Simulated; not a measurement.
# AgBa, PBE: a self-consistent calculation at fixed positions

Program: an electronic-structure code (development build), plane waves with its own PAW datasets. The cell is a known structure type with other elements put in, at an estimated volume. It was generated, and needn't be a real material.

## Input

Lengths are in Å, energies in eV and positions fractional. Keys for the starting density, mixing and convergence are left out.

```yaml
crystal:
  lattice:
    - [3.886902, 0.0, 0.0]
    - [0.0, 3.886902, 0.0]
    - [0.0, 0.0, 3.886902]
  atoms:
    - { symbol: Ag, position: [0.0, 0.0, 0.0] }
    - { symbol: Ba, position: [0.5, 0.5, 0.5] }
kpoints:
  mp_grid: { grid: [5, 5, 5], shift: [0.0, 0.0, 0.0] }
magnetization:
  spin_polarized: false
scf:
  occupations: { method: methfessel_paxton, width: 0.014 }
  lower_state_search: "off"
hamiltonian:
  pseudopotentials: { kind: paw }
  xc: pbe
basis:
  ecutwfc: 420
```

## Result

- Free energy: -13540.4267 eV per cell, -6770.2134 eV per atom (its zero depends on the PAW datasets)
- Energy extrapolated to zero smearing: -13540.4266 eV per cell
- Valence electrons: 29
- k-points at the start of the run: 10
- Spin: not polarised

Electrons near each atom are the smooth valence density's integral over a sphere (radii in Å: Ag 1.40, Ba 1.40). The spheres may overlap, only waves up to 11 Å⁻¹ are summed, and the values aren't ionic charges.

| Atom | Electrons |
|---|---|
| Ag 1 | 18.08 |
| Ba 2 | 7.42 |

Long-wave Fourier components of the smooth valence density, as the integral over the cell of the density times exp(-iG·r), in electrons:

| h k l | d, Å | Re | Im |
|---|---|---|---|
| 0 0 1 | 3.887 | 9.78 | 0.00 |
| 0 1 0 | 3.887 | 9.78 | 0.00 |
| 1 0 0 | 3.887 | 9.78 | 0.00 |
| 0 1 1 | 2.748 | 14.6 | 0.00 |
| 0 1 -1 | 2.748 | 14.6 | 0.00 |
| 1 0 1 | 2.748 | 14.6 | 0.00 |
| 1 0 -1 | 2.748 | 14.6 | 0.00 |
| 1 1 0 | 2.748 | 14.6 | 0.00 |
| 1 -1 0 | 2.748 | 14.6 | 0.00 |
| 1 1 1 | 2.244 | 7.92 | 0.00 |
| 1 1 -1 | 2.244 | 7.92 | 0.00 |
| 1 -1 1 | 2.244 | 7.92 | 0.00 |
| 1 -1 -1 | 2.244 | 7.92 | 0.00 |
| 0 0 2 | 1.944 | 8.78 | 0.00 |

This state isn't known to be the ground state.
